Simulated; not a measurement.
# GaSn3, r2SCAN: a self-consistent calculation at fixed positions

Program: an electronic-structure code (development build), plane waves with its own PAW datasets. The cell is a known structure type with other elements put in, then strained and with its atoms displaced. It was generated, and needn't be a real material.

## Input

Lengths are in Å, energies in eV and positions fractional. Keys for the starting density, mixing and convergence are left out.

```yaml
crystal:
  lattice:
    - [4.651103, 0.050358, 0.039178]
    - [0.050358, 4.655963, 0.063686]
    - [0.039178, 0.063686, 4.533517]
  atoms:
    - { symbol: Ga, position: [0.952173, 0.97397, 0.035101] }
    - { symbol: Sn, position: [0.068764, 0.502843, 0.583162] }
    - { symbol: Sn, position: [0.508822, 0.980858, 0.466601] }
    - { symbol: Sn, position: [0.515888, 0.549188, 0.976857] }
kpoints:
  mp_grid: { grid: [4, 4, 4], shift: [0.0, 0.0, 0.5] }
magnetization:
  spin_polarized: false
scf:
  occupations: { method: fermi_dirac }
  lower_state_search: "off"
hamiltonian:
  pseudopotentials: { kind: paw }
  xc: r2scan
basis:
  ecutwfc: 500
```

## Result

- Free energy: -21905.0161 eV per cell, -5476.2540 eV per atom (its zero depends on the PAW datasets)
- Energy extrapolated to zero smearing: -21904.9904 eV per cell
- Valence electrons: 55
- k-points at the start of the run: 32
- Spin: not polarised

Electrons near each atom are the smooth valence density's integral over a sphere (radii in Å: Ga 1.40, Sn 1.40). The spheres may overlap, only waves up to 11 Å⁻¹ are summed, and the values aren't ionic charges.

| Atom | Electrons |
|---|---|
| Ga 1 | 11.83 |
| Sn 2 | 12.22 |
| Sn 3 | 12.21 |
| Sn 4 | 12.25 |

Long-wave Fourier components of the smooth valence density, as its integral over the cell times exp(-iG·r), in electrons:

| h k l | d, Å | Re | Im |
|---|---|---|---|
| 0 1 0 | 4.654 | 0.38 | 6.52 |
| 1 0 0 | 4.650 | -1.29 | 0.38 |
| 0 0 1 | 4.532 | 1.43 | 2.28 |
| 1 1 0 | 3.325 | -0.12 | 4.03 |
| 0 1 1 | 3.292 | 0.06 | -6.48 |
| 1 0 1 | 3.273 | 4.32 | 8.83 |
| 1 -1 0 | 3.255 | 1.37 | 8.13 |
| 1 0 -1 | 3.219 | -0.51 | 3.75 |
| 0 1 -1 | 3.203 | -0.06 | 12.2 |
| 1 1 1 | 2.722 | 26.8 | -4.00 |
| 1 -1 -1 | 2.653 | 29.1 | 1.46 |
| 1 1 -1 | 2.641 | 27.0 | 0.99 |
| 1 -1 1 | 2.634 | 26.6 | -3.74 |
| 0 2 0 | 2.327 | 24.8 | 0.11 |

This state isn't known to be the ground state.
